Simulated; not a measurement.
# K2Te2Al2O7, LDA: a self-consistent calculation at fixed positions

Program: an electronic-structure code (development build), plane waves with its own PAW datasets. The cell is a known structure type with other elements put in, at an estimated volume. It was generated, and needn't be a real material.

## Input

Lengths are in Å, energies in eV and positions fractional. Keys for the starting density, mixing and convergence are left out.

```yaml
crystal:
  lattice:
    - [5.787408, 0.0, 0.0]
    - [-2.893704, 5.012044, 0.0]
    - [0.0, 0.0, 8.266258]
  atoms:
    - { symbol: K, position: [0.33333, 0.66667, 0.58969] }
    - { symbol: K, position: [0.66667, 0.33333, 0.41031] }
    - { symbol: Te, position: [0.33333, 0.66667, 0.15516] }
    - { symbol: Te, position: [0.66667, 0.33333, 0.84484] }
    - { symbol: Al, position: [0.0, 0.0, 0.21158] }
    - { symbol: Al, position: [0.0, 0.0, 0.78842] }
    - { symbol: O, position: [0.16874, 0.83126, 0.2895] }
    - { symbol: O, position: [0.16874, 0.33748, 0.2895] }
    - { symbol: O, position: [0.66252, 0.83126, 0.2895] }
    - { symbol: O, position: [0.83126, 0.16874, 0.7105] }
    - { symbol: O, position: [0.33748, 0.16874, 0.7105] }
    - { symbol: O, position: [0.83126, 0.66252, 0.7105] }
    - { symbol: O, position: [0.0, 0.0, 0.0] }
kpoints:
  mp_grid: { grid: [4, 4, 2], shift: [0.0, 0.0, 0.5] }
magnetization:
  spin_polarized: false
scf:
  occupations: { method: fermi_dirac }
  lower_state_search: "off"
hamiltonian:
  pseudopotentials: { kind: paw }
  xc: lda
basis:
  ecutwfc: 420
```

## Result

- Free energy: -21565.0785 eV per cell, -1658.8522 eV per atom (its zero depends on the PAW datasets)
- Energy extrapolated to zero smearing: -21564.9997 eV per cell
- Valence electrons: 98
- k-points at the start of the run: 5
- Spin: not polarised

Electrons near each atom are the smooth valence density's integral over a sphere (radii in Å: K 1.40, Te 1.40, Al 1.40, O 0.95). The spheres may overlap, only waves up to 11 Å⁻¹ are summed, and the values aren't ionic charges.

| Atom | Electrons |
|---|---|
| K 1 | 7.81 |
| K 2 | 7.81 |
| Te 3 | 14.31 |
| Te 4 | 14.31 |
| Al 5 | 3.99 |
| Al 6 | 3.99 |
| O 7 | 5.70 |
| O 8 | 5.70 |
| O 9 | 5.70 |
| O 10 | 5.70 |
| O 11 | 5.70 |
| O 12 | 5.70 |
| O 13 | 5.76 |

Long-wave Fourier components of the smooth valence density, as its integral over the cell times exp(-iG·r), in electrons:

| h k l | d, Å | Re | Im |
|---|---|---|---|
| 0 0 1 | 8.266 | 1.08 | 0.00 |
| 0 1 0 | 5.012 | -5.94 | 0.00 |
| 1 0 0 | 5.012 | -5.94 | 0.00 |
| 1 -1 0 | 5.012 | -5.94 | 0.00 |
| 1 0 1 | 4.286 | -16.3 | 0.00 |
| 1 0 -1 | 4.286 | 23.5 | 0.00 |
| 1 -1 1 | 4.286 | 23.5 | 0.00 |
| 1 -1 -1 | 4.286 | -16.3 | 0.00 |
| 0 1 1 | 4.286 | 23.5 | 0.00 |
| 0 1 -1 | 4.286 | -16.3 | 0.00 |
| 0 0 2 | 4.133 | -26.8 | 0.00 |
| 0 1 2 | 3.189 | 21.3 | 0.00 |
| 0 1 -2 | 3.189 | -18.8 | 0.00 |
| 1 0 2 | 3.189 | -18.8 | 0.00 |

This state isn't known to be the ground state.
